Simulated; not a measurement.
# CsZn4As3, r2SCAN: a self-consistent calculation at fixed positions

Program: an electronic-structure code (development build), plane waves with its own PAW datasets. The cell matches entry 4326066 of the Crystallography Open Database, at 1.033 times its volume per atom.

## Input

Lengths are in Å, energies in eV and positions fractional. Keys for the starting density, mixing and convergence are left out.

```yaml
crystal:
  lattice:
    - [4.224021, 0.0, 0.0]
    - [0.0, 4.224021, 0.0]
    - [0.0, 0.0, 10.685139]
  atoms:
    - { symbol: Cs, position: [0.0, 0.0, 0.5] }
    - { symbol: Zn, position: [0.0, 0.5, 0.15487] }
    - { symbol: Zn, position: [0.5, 0.0, 0.15487] }
    - { symbol: Zn, position: [0.0, 0.5, 0.84513] }
    - { symbol: Zn, position: [0.5, 0.0, 0.84513] }
    - { symbol: As, position: [0.5, 0.5, 0.28373] }
    - { symbol: As, position: [0.5, 0.5, 0.71627] }
    - { symbol: As, position: [0.0, 0.0, 0.0] }
kpoints:
  mp_grid: { grid: [4, 4, 2], shift: [0.5, 0.5, 0.5] }
magnetization:
  spin_polarized: false
scf:
  occupations: { method: cold, width: 0.0487 }
  lower_state_search: "off"
hamiltonian:
  pseudopotentials: { kind: paw }
  xc: r2scan
basis:
  ecutwfc: 500
```

## Result

- Free energy: -33585.7345 eV per cell, -4198.2168 eV per atom (its zero depends on the PAW datasets)
- Energy extrapolated to zero smearing: -33585.7345 eV per cell
- Valence electrons: 102
- k-points at the start of the run: 3
- Spin: not polarised

Electrons near each atom are the smooth valence density's integral over a sphere (radii in Å: Cs 1.40, Zn 1.40, As 1.40). The spheres may overlap, only waves up to 11 Å⁻¹ are summed, and the values aren't ionic charges.

| Atom | Electrons |
|---|---|
| Cs 1 | 6.74 |
| Zn 2 | 11.20 |
| Zn 3 | 11.20 |
| Zn 4 | 11.20 |
| Zn 5 | 11.20 |
| As 6 | 14.19 |
| As 7 | 14.19 |
| As 8 | 14.24 |

Long-wave Fourier components of the smooth valence density, as its integral over the cell times exp(-iG·r), in electrons:

| h k l | d, Å | Re | Im |
|---|---|---|---|
| 0 0 1 | 10.685 | 26.3 | 0.00 |
| 0 0 2 | 5.343 | -20.2 | 0.00 |
| 0 1 0 | 4.224 | -7.32 | 0.00 |
| 1 0 0 | 4.224 | -7.32 | 0.00 |
| 0 1 1 | 3.928 | 12.1 | 0.00 |
| 0 1 -1 | 3.928 | 12.1 | 0.00 |
| 1 0 1 | 3.928 | 12.1 | 0.00 |
| 1 0 -1 | 3.928 | 12.1 | 0.00 |
| 0 0 3 | 3.562 | -15.2 | 0.00 |
| 0 1 2 | 3.313 | 33.9 | 0.00 |
| 0 1 -2 | 3.313 | 33.9 | 0.00 |
| 1 0 2 | 3.313 | 33.9 | 0.00 |
| 1 0 -2 | 3.313 | 33.9 | 0.00 |
| 1 1 0 | 2.987 | -0.40 | 0.00 |

This state isn't known to be the ground state.
